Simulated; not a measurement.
# SmBa2SbO6, PBE: a self-consistent calculation at fixed positions

Program: an electronic-structure code (development build), plane waves with its own PAW datasets. The cell is strained, with displaced atoms. It was generated, and needn't be a real material.

## Input

Lengths are in Å, energies in eV and positions fractional. Keys for the starting density, mixing and convergence are left out.

```yaml
crystal:
  lattice:
    - [0.015298, 4.309603, 4.339448]
    - [4.398445, -0.016543, 4.37129]
    - [4.385165, 4.328165, -0.003264]
  atoms:
    - { symbol: Sm, position: [0.486999, 0.492598, 0.503063] }
    - { symbol: Ba, position: [0.257603, 0.261705, 0.243456] }
    - { symbol: Ba, position: [0.792315, 0.763009, 0.717033] }
    - { symbol: Sb, position: [0.980392, 0.98806, 0.007032] }
    - { symbol: O, position: [0.770399, 0.246645, 0.218558] }
    - { symbol: O, position: [0.263493, 0.771579, 0.212433] }
    - { symbol: O, position: [0.239372, 0.777028, 0.748944] }
    - { symbol: O, position: [0.764442, 0.268411, 0.752448] }
    - { symbol: O, position: [0.285522, 0.20447, 0.781344] }
    - { symbol: O, position: [0.763211, 0.760695, 0.261966] }
kpoints:
  mp_grid: { grid: [4, 4, 4], shift: [0.5, 0.0, 0.5] }
magnetization:
  spin_polarized: false
scf:
  occupations: { method: fermi_dirac }
  lower_state_search: "off"
hamiltonian:
  pseudopotentials: { kind: paw }
  xc: pbe
basis:
  ecutwfc: 420
```

## Result

- Free energy: -30037.9507 eV per cell, -3003.7951 eV per atom (its zero depends on the PAW datasets)
- Energy extrapolated to zero smearing: -30037.5432 eV per cell
- Valence electrons: 87
- k-points at the start of the run: 32
- Spin: not polarised

Electrons near each atom are the smooth valence density's integral over a sphere (radii in Å: Sm 1.40, Ba 1.40, Sb 1.40, O 0.95). The spheres may overlap, only waves up to 11 Å⁻¹ are summed, and the values aren't ionic charges.

| Atom | Electrons |
|---|---|
| Sm 1 | 13.91 |
| Ba 2 | 7.32 |
| Ba 3 | 7.33 |
| Sb 4 | 13.49 |
| O 5 | 5.64 |
| O 6 | 5.63 |
| O 7 | 5.64 |
| O 8 | 5.64 |
| O 9 | 5.61 |
| O 10 | 5.69 |

Long-wave Fourier components of the smooth valence density, as its integral over the cell times exp(-iG·r), in electrons:

| h k l | d, Å | Re | Im |
|---|---|---|---|
| 0 1 0 | 5.053 | 2.60 | 0.40 |
| 0 0 1 | 5.033 | 1.50 | -0.22 |
| 1 1 1 | 5.028 | 1.85 | 0.20 |
| 1 0 0 | 5.005 | 1.11 | 0.25 |
| 0 1 1 | 4.384 | 22.0 | -0.62 |
| 1 1 0 | 4.357 | 21.7 | 3.34 |
| 1 0 1 | 4.327 | 21.3 | -0.56 |
| 1 2 1 | 3.100 | 15.5 | 1.34 |
| 0 1 -1 | 3.083 | 16.1 | -1.46 |
| 1 1 2 | 3.080 | 15.6 | -1.96 |
| 1 0 -1 | 3.080 | 15.1 | 0.00 |
| 1 -1 0 | 3.079 | 15.2 | -2.90 |
| 2 1 1 | 3.058 | 15.5 | 6.74 |
| 0 2 1 | 2.645 | -0.20 | 0.69 |

This state isn't known to be the ground state.
